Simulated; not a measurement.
# CaSGa3LaPd2, r2SCAN: a self-consistent calculation at fixed positions

Program: an electronic-structure code (development build), plane waves with its own PAW datasets. The cell is a stack of two films. It was generated, and needn't be a real material.

## Input

Lengths are in Å, energies in eV and positions fractional. Keys for the starting density, mixing and convergence are left out.

```yaml
crystal:
  lattice:
    - [4.165031, 0.168634, -0.050776]
    - [0.225994, 5.621455, -0.05601]
    - [-0.08856, -0.072894, 7.493459]
  atoms:
    - { symbol: Ca, position: [0.841329, 0.961689, 0.084033] }
    - { symbol: S, position: [0.828145, 0.42908, 0.139641] }
    - { symbol: Ga, position: [0.021432, 0.485864, 0.676092] }
    - { symbol: Ga, position: [0.023649, 0.718563, 0.326187] }
    - { symbol: Ga, position: [0.05254, 0.215369, 0.329657] }
    - { symbol: La, position: [0.62165, 0.024757, 0.66165] }
    - { symbol: Pd, position: [0.567783, 0.471624, 0.469774] }
    - { symbol: Pd, position: [0.588467, 0.47985, 0.90638] }
kpoints:
  mp_grid: { grid: [4, 3, 3], shift: [0.0, 0.0, 0.0] }
magnetization:
  spin_polarized: false
scf:
  occupations: { method: cold, width: 0.1596 }
  lower_state_search: "off"
hamiltonian:
  pseudopotentials: { kind: paw }
  xc: r2scan
basis:
  ecutwfc: 500
```

## Result

- Free energy: -34334.4828 eV per cell, -4291.8104 eV per atom (its zero depends on the PAW datasets)
- Energy extrapolated to zero smearing: -34334.4859 eV per cell
- Valence electrons: 102
- k-points at the start of the run: 19
- Spin: not polarised

Electrons near each atom are the smooth valence density's integral over a sphere (radii in Å: Ca 1.40, S 1.32, Ga 1.40, La 1.40, Pd 1.40). The spheres may overlap, only waves up to 11 Å⁻¹ are summed, and the values aren't ionic charges.

| Atom | Electrons |
|---|---|
| Ca 1 | 8.75 |
| S 2 | 6.11 |
| Ga 3 | 12.09 |
| Ga 4 | 12.24 |
| Ga 5 | 12.50 |
| La 6 | 8.16 |
| Pd 7 | 17.43 |
| Pd 8 | 17.62 |

Long-wave Fourier components of the smooth valence density, as its integral over the cell times exp(-iG·r), in electrons:

| h k l | d, Å | Re | Im |
|---|---|---|---|
| 0 0 1 | 7.491 | -13.1 | -5.23 |
| 0 1 0 | 5.607 | -31.1 | -7.10 |
| 0 1 -1 | 4.529 | 5.05 | 13.0 |
| 0 1 1 | 4.450 | 8.97 | -7.96 |
| 1 0 0 | 4.154 | 7.04 | 20.5 |
| 0 0 2 | 3.745 | 0.51 | 12.1 |
| 1 0 -1 | 3.669 | -1.01 | 26.5 |
| 1 0 1 | 3.598 | -8.77 | -10.4 |
| 1 1 0 | 3.474 | 12.0 | -1.40 |
| 1 -1 0 | 3.217 | 10.6 | -8.59 |
| 1 1 -1 | 3.189 | 5.71 | 6.15 |
| 0 1 -2 | 3.141 | -9.97 | 12.6 |
| 1 1 1 | 3.115 | 5.23 | -6.35 |
| 0 1 2 | 3.089 | -7.65 | -15.0 |

This state isn't known to be the ground state.
